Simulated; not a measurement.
# KIr3Ga2, RPBE with spin-orbit coupling: a self-consistent calculation at fixed positions

Program: an electronic-structure code (development build), plane waves with its own PAW datasets. The cell is a known structure type with other elements put in, at an estimated volume. It was generated, and needn't be a real material.

## Input

Lengths are in Å, energies in eV and positions fractional. Keys for the starting density, mixing and convergence are left out.

```yaml
crystal:
  lattice:
    - [6.139039, 0.0, 0.0]
    - [-3.069519, 5.316565, 0.0]
    - [0.0, 0.0, 3.451064]
  atoms:
    - { symbol: K, position: [0.0, 0.0, 0.0] }
    - { symbol: Ir, position: [0.5, 0.0, 0.5], spin: 1, spin_axis: [0.0, 0.0, 1.0] }
    - { symbol: Ir, position: [0.5, 0.5, 0.5], spin: 1, spin_axis: [0.0, 0.0, 1.0] }
    - { symbol: Ir, position: [0.0, 0.5, 0.5], spin: 1, spin_axis: [0.0, 0.0, 1.0] }
    - { symbol: Ga, position: [0.3333, 0.6667, 0.0] }
    - { symbol: Ga, position: [0.6666, 0.3333, 0.0] }
kpoints:
  mp_grid: { grid: [4, 4, 5], shift: [0.0, 0.0, 0.0] }
magnetization:
  noncollinear: true
  spin_orbit: true
scf:
  occupations: { method: fermi_dirac }
hamiltonian:
  pseudopotentials: { kind: paw_fr }
  xc: rpbe
basis:
  ecutwfc: 420
```

## Result

- Free energy: -45060.4992 eV per cell, -7510.0832 eV per atom (its zero depends on the PAW datasets)
- Energy extrapolated to zero smearing: -45060.4218 eV per cell
- Valence electrons: 86
- k-points at the start of the run: 30
- Spin: spinor wavefunctions, with every site's spin moment under 0.01 μB

Electrons near each atom are the smooth valence density's integral over a sphere (radii in Å: K 1.40, Ir 1.40, Ga 1.40). The spheres may overlap, only waves up to 11 Å⁻¹ are summed, and the values aren't ionic charges.

| Atom | Electrons |
|---|---|
| K 1 | 7.96 |
| Ir 2 | 15.96 |
| Ir 3 | 15.95 |
| Ir 4 | 15.95 |
| Ga 5 | 12.74 |
| Ga 6 | 12.74 |

Long-wave Fourier components of the smooth valence density, as its integral over the cell times exp(-iG·r), in electrons:

| h k l | d, Å | Re | Im |
|---|---|---|---|
| 0 1 0 | 5.317 | -18.3 | 0.00 |
| 1 -1 0 | 5.317 | -18.3 | 0.00 |
| 1 0 0 | 5.317 | -18.3 | 0.00 |
| 0 0 1 | 3.451 | -8.62 | 0.00 |
| 1 1 0 | 3.070 | 13.2 | 0.01 |
| 1 -2 0 | 3.070 | 13.2 | 0.01 |
| 2 -1 0 | 3.070 | 13.2 | 0.01 |
| 0 1 1 | 2.895 | 5.59 | 0.00 |
| 0 1 -1 | 2.895 | 5.59 | 0.00 |
| 1 0 1 | 2.895 | 5.58 | 0.00 |
| 1 0 -1 | 2.895 | 5.58 | 0.00 |
| 1 -1 1 | 2.895 | 5.58 | 0.00 |
| 1 -1 -1 | 2.895 | 5.58 | 0.00 |
| 0 2 0 | 2.658 | 22.1 | 0.00 |

This state isn't known to be the ground state.
